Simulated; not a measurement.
# Ga4Ag4, a composed functional: a self-consistent calculation at fixed positions

Program: an electronic-structure code (development build), plane waves with its own PAW datasets. The cell is disordered. It was generated, and needn't be a real material.

## Input

Lengths are in Å, energies in eV and positions fractional. Keys for the starting density, mixing and convergence are left out.

```yaml
crystal:
  lattice:
    - [5.571596, -0.113888, 0.036008]
    - [-0.513338, 5.142457, 0.378333]
    - [0.757665, 0.073977, 5.058471]
  atoms:
    - { symbol: Ga, position: [0.802175, 0.416258, 0.134473] }
    - { symbol: Ga, position: [0.187329, 0.707647, 0.832982] }
    - { symbol: Ga, position: [0.361877, 0.480903, 0.19837] }
    - { symbol: Ga, position: [0.110602, 0.113902, 0.050144] }
    - { symbol: Ag, position: [0.990398, 0.273255, 0.583887] }
    - { symbol: Ag, position: [0.477299, 0.198027, 0.655102] }
    - { symbol: Ag, position: [0.68614, 0.878267, 0.989666] }
    - { symbol: Ag, position: [0.911176, 0.772795, 0.45317] }
kpoints:
  mp_grid: { grid: [4, 4, 4], shift: [0.0, 0.0, 0.0] }
magnetization:
  spin_polarized: false
scf:
  occupations: { method: methfessel_paxton, width: 0.0364 }
  lower_state_search: "off"
hamiltonian:
  pseudopotentials: { kind: paw }
  xc:
    exchange: { pbe: { weight: 1.0, kappa: 0.546, mu: 0.1828 } }
    correlation: { pbe: { weight: 1.0, beta: 0.0415 } }
basis:
  ecutwfc: 420
```

## Result

- Free energy: -45349.5119 eV per cell, -5668.6890 eV per atom (its zero depends on the PAW datasets)
- Energy extrapolated to zero smearing: -45349.5117 eV per cell
- Valence electrons: 128
- k-points at the start of the run: 36
- Spin: not polarised

Electrons near each atom are the smooth valence density's integral over a sphere (radii in Å: Ga 1.40, Ag 1.40). The spheres may overlap, only waves up to 11 Å⁻¹ are summed, and the values aren't ionic charges.

| Atom | Electrons |
|---|---|
| Ga 1 | 12.20 |
| Ga 2 | 12.07 |
| Ga 3 | 12.17 |
| Ga 4 | 12.33 |
| Ag 5 | 18.19 |
| Ag 6 | 18.04 |
| Ag 7 | 18.17 |
| Ag 8 | 18.17 |

Long-wave Fourier components of the smooth valence density, as its integral over the cell times exp(-iG·r), in electrons:

| h k l | d, Å | Re | Im |
|---|---|---|---|
| 1 0 0 | 5.458 | 17.1 | 6.98 |
| 0 1 0 | 5.123 | 1.63 | -7.68 |
| 0 0 1 | 5.033 | 4.69 | 5.19 |
| 1 0 1 | 4.046 | -4.11 | -4.51 |
| 1 -1 0 | 4.008 | 9.02 | 1.59 |
| 0 1 1 | 3.768 | 11.1 | 25.4 |
| 1 1 0 | 3.512 | -9.32 | 11.7 |
| 0 1 -1 | 3.436 | -1.83 | -3.12 |
| 1 0 -1 | 3.430 | -19.9 | 2.99 |
| 1 -1 1 | 3.213 | 5.10 | -2.14 |
| 1 1 1 | 3.139 | -1.92 | -16.1 |
| 1 -1 -1 | 3.064 | -1.00 | 32.4 |
| 2 0 0 | 2.729 | 7.13 | 5.96 |
| 1 1 -1 | 2.676 | 11.5 | -5.61 |

This state isn't known to be the ground state.
